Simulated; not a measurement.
# F6VK2, PBE: a self-consistent calculation at fixed positions

Program: an electronic-structure code (development build), plane waves with its own PAW datasets. The cell is a known structure type with other elements put in, at an estimated volume. It was generated, and needn't be a real material.

## Input

Lengths are in Å, energies in eV and positions fractional. Keys for the starting density, mixing and convergence are left out.

```yaml
crystal:
  lattice:
    - [5.74842, 0.0, 0.0]
    - [-2.87421, 4.978283, 0.0]
    - [0.0, 0.0, 4.683227]
  atoms:
    - { symbol: F, position: [0.156, 0.844, 0.244] }
    - { symbol: F, position: [0.156, 0.312, 0.244] }
    - { symbol: F, position: [0.688, 0.844, 0.244] }
    - { symbol: F, position: [0.844, 0.156, 0.756] }
    - { symbol: F, position: [0.312, 0.156, 0.756] }
    - { symbol: F, position: [0.844, 0.688, 0.756] }
    - { symbol: V, position: [0.0, 0.0, 0.0] }
    - { symbol: K, position: [0.3333, 0.6667, 0.7] }
    - { symbol: K, position: [0.6667, 0.3333, 0.3] }
kpoints:
  mp_grid: { grid: [4, 4, 4], shift: [0.0, 0.0, 0.5] }
magnetization:
  spin_polarized: false
scf:
  occupations: { method: gaussian, width: 0.1806 }
  lower_state_search: "off"
hamiltonian:
  pseudopotentials: { kind: paw }
  xc: pbe
basis:
  ecutwfc: 420
```

## Result

- Free energy: -10847.4405 eV per cell, -1205.2712 eV per atom (its zero depends on the PAW datasets)
- Energy extrapolated to zero smearing: -10847.3497 eV per cell
- Valence electrons: 73
- k-points at the start of the run: 20
- Spin: not polarised

Electrons near each atom are the smooth valence density's integral over a sphere (radii in Å: F 0.96, V 1.40, K 1.40). The spheres may overlap, only waves up to 11 Å⁻¹ are summed, and the values aren't ionic charges.

| Atom | Electrons |
|---|---|
| F 1 | 6.68 |
| F 2 | 6.68 |
| F 3 | 6.68 |
| F 4 | 6.68 |
| F 5 | 6.68 |
| F 6 | 6.68 |
| V 7 | 12.97 |
| K 8 | 7.82 |
| K 9 | 7.82 |

Long-wave Fourier components of the smooth valence density, as its integral over the cell times exp(-iG·r), in electrons:

| h k l | d, Å | Re | Im |
|---|---|---|---|
| 0 1 0 | 4.978 | 13.0 | 0.00 |
| 1 0 0 | 4.978 | 13.0 | 0.00 |
| 1 -1 0 | 4.978 | 13.0 | 0.00 |
| 0 0 1 | 4.683 | 7.45 | 0.00 |
| 0 1 1 | 3.411 | 10.1 | 0.00 |
| 0 1 -1 | 3.411 | 11.5 | 0.00 |
| 1 0 1 | 3.411 | 11.5 | 0.00 |
| 1 0 -1 | 3.411 | 10.1 | 0.00 |
| 1 -1 1 | 3.411 | 10.1 | 0.00 |
| 1 -1 -1 | 3.411 | 11.5 | 0.00 |
| 1 1 0 | 2.874 | 7.28 | 0.00 |
| 1 -2 0 | 2.874 | 7.28 | 0.00 |
| 2 -1 0 | 2.874 | 7.28 | 0.00 |
| 0 2 0 | 2.489 | -11.5 | 0.00 |

This state isn't known to be the ground state.
